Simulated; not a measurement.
# SbRhMn, r2SCAN: a self-consistent calculation at fixed positions

Program: an electronic-structure code (development build), plane waves with its own PAW datasets. The cell is disordered. It was generated, and needn't be a real material.

## Input

Lengths are in Å, energies in eV and positions fractional. Keys for the starting density, mixing and convergence are left out.

```yaml
crystal:
  lattice:
    - [3.697537, -0.492985, -0.482969]
    - [-0.196622, 5.077503, 0.40068]
    - [-0.55277, 0.001157, 3.57404]
  atoms:
    - { symbol: Sb, position: [0.227636, 0.441585, 0.809934] }
    - { symbol: Rh, position: [0.899293, 0.762331, 0.176132] }
    - { symbol: Mn, position: [0.557988, 0.128128, 0.442844] }
kpoints:
  mp_grid: { grid: [5, 4, 5], shift: [0.5, 0.5, 0.5] }
magnetization:
  spin_polarized: false
scf:
  occupations: { method: gaussian, width: 0.012 }
  lower_state_search: "off"
hamiltonian:
  pseudopotentials: { kind: paw }
  xc: r2scan
basis:
  ecutwfc: 500
```

## Result

- Free energy: -16814.5862 eV per cell, -5604.8621 eV per atom (its zero depends on the PAW datasets)
- Energy extrapolated to zero smearing: -16814.5859 eV per cell
- Valence electrons: 47
- k-points at the start of the run: 50
- Spin: not polarised

Electrons near each atom are the smooth valence density's integral over a sphere (radii in Å: Sb 1.40, Rh 1.40, Mn 1.40). The spheres may overlap, only waves up to 11 Å⁻¹ are summed, and the values aren't ionic charges.

| Atom | Electrons |
|---|---|
| Sb 1 | 13.05 |
| Rh 2 | 15.99 |
| Mn 3 | 14.04 |

Long-wave Fourier components of the smooth valence density, as its integral over the cell times exp(-iG·r), in electrons:

| h k l | d, Å | Re | Im |
|---|---|---|---|
| 0 1 0 | 5.012 | -1.17 | 0.60 |
| 1 0 0 | 3.566 | 0.60 | 1.28 |
| 0 0 1 | 3.473 | -1.52 | -5.46 |
| 1 -1 0 | 3.158 | -0.28 | -4.12 |
| 1 0 -1 | 2.906 | -1.65 | -0.71 |
| 0 1 1 | 2.904 | 0.46 | -0.26 |
| 0 1 -1 | 2.807 | -18.2 | 20.4 |
| 1 -1 -1 | 2.713 | 27.1 | 4.38 |
| 1 1 0 | 2.706 | -12.8 | 24.2 |
| 0 2 0 | 2.506 | -3.79 | -2.78 |
| 1 1 -1 | 2.354 | -3.51 | -4.08 |
| 1 -2 0 | 2.227 | -11.8 | -18.9 |
| 1 0 1 | 2.210 | 21.4 | -5.07 |
| 1 -1 1 | 2.083 | -2.32 | 2.52 |

This state isn't known to be the ground state.
